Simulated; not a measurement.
# Sb2Cd2Br2S4, PBE: a self-consistent calculation at fixed positions

Program: an electronic-structure code (development build), plane waves with its own PAW datasets. The cell is strained, with displaced atoms. It was generated, and needn't be a real material.

## Input

Lengths are in Å, energies in eV and positions fractional. Keys for the starting density, mixing and convergence are left out.

```yaml
crystal:
  lattice:
    - [-0.009048, 4.021635, -0.034422]
    - [6.583431, -2.025707, 0.00945]
    - [0.201918, 0.084151, -9.838875]
  atoms:
    - { symbol: Sb, position: [0.269852, 0.567317, 0.311634] }
    - { symbol: Sb, position: [0.696028, 0.432694, 0.677014] }
    - { symbol: Cd, position: [0.017515, 0.013642, 0.001802] }
    - { symbol: Cd, position: [0.992735, 0.995111, 0.501881] }
    - { symbol: Br, position: [0.361139, 0.731856, 0.928579] }
    - { symbol: Br, position: [0.651825, 0.267606, 0.079249] }
    - { symbol: S, position: [0.355231, 0.699752, 0.549765] }
    - { symbol: S, position: [0.632294, 0.279945, 0.449254] }
    - { symbol: S, position: [0.906806, 0.823296, 0.245295] }
    - { symbol: S, position: [0.076762, 0.163272, 0.730987] }
kpoints:
  mp_grid: { grid: [5, 3, 2], shift: [0.5, 0.5, 0.0] }
magnetization:
  spin_polarized: false
scf:
  occupations: { method: fermi_dirac, width: 0.0135 }
  lower_state_search: "off"
hamiltonian:
  pseudopotentials: { kind: paw }
  xc: pbe
basis:
  ecutwfc: 420
```

## Result

- Free energy: -38657.4988 eV per cell, -3865.7499 eV per atom (its zero depends on the PAW datasets)
- Energy extrapolated to zero smearing: -38657.4988 eV per cell
- Valence electrons: 108
- k-points at the start of the run: 16
- Spin: not polarised

Electrons near each atom are the smooth valence density's integral over a sphere (radii in Å: Sb 1.40, Cd 1.40, Br 1.40, S 1.32). The spheres may overlap, only waves up to 11 Å⁻¹ are summed, and the values aren't ionic charges.

| Atom | Electrons |
|---|---|
| Sb 1 | 12.84 |
| Sb 2 | 12.87 |
| Cd 3 | 18.58 |
| Cd 4 | 18.61 |
| Br 5 | 6.04 |
| Br 6 | 6.07 |
| S 7 | 5.27 |
| S 8 | 5.29 |
| S 9 | 5.23 |
| S 10 | 5.25 |

Long-wave Fourier components of the smooth valence density, as the integral over the cell of the density times exp(-iG·r), in electrons:

| h k l | d, Å | Re | Im |
|---|---|---|---|
| 0 0 1 | 9.838 | -11.0 | -0.74 |
| 0 1 0 | 6.577 | 13.5 | -0.94 |
| 0 1 1 | 5.524 | 19.7 | -0.26 |
| 0 1 -1 | 5.414 | 0.40 | -1.30 |
| 0 0 2 | 4.919 | 22.5 | -3.42 |
| 0 1 2 | 3.981 | 28.6 | -1.37 |
| 0 1 -2 | 3.899 | 47.5 | -1.18 |
| 1 -1 0 | 3.851 | 23.0 | -0.16 |
| 1 0 0 | 3.840 | 22.4 | -1.14 |
| 1 0 1 | 3.605 | -8.29 | -3.82 |
| 1 -1 1 | 3.598 | 10.2 | 2.29 |
| 1 -1 -1 | 3.574 | -10.2 | -2.05 |
| 1 0 -1 | 3.550 | 11.4 | -0.64 |
| 0 2 0 | 3.289 | 25.6 | -2.52 |

This state isn't known to be the ground state.
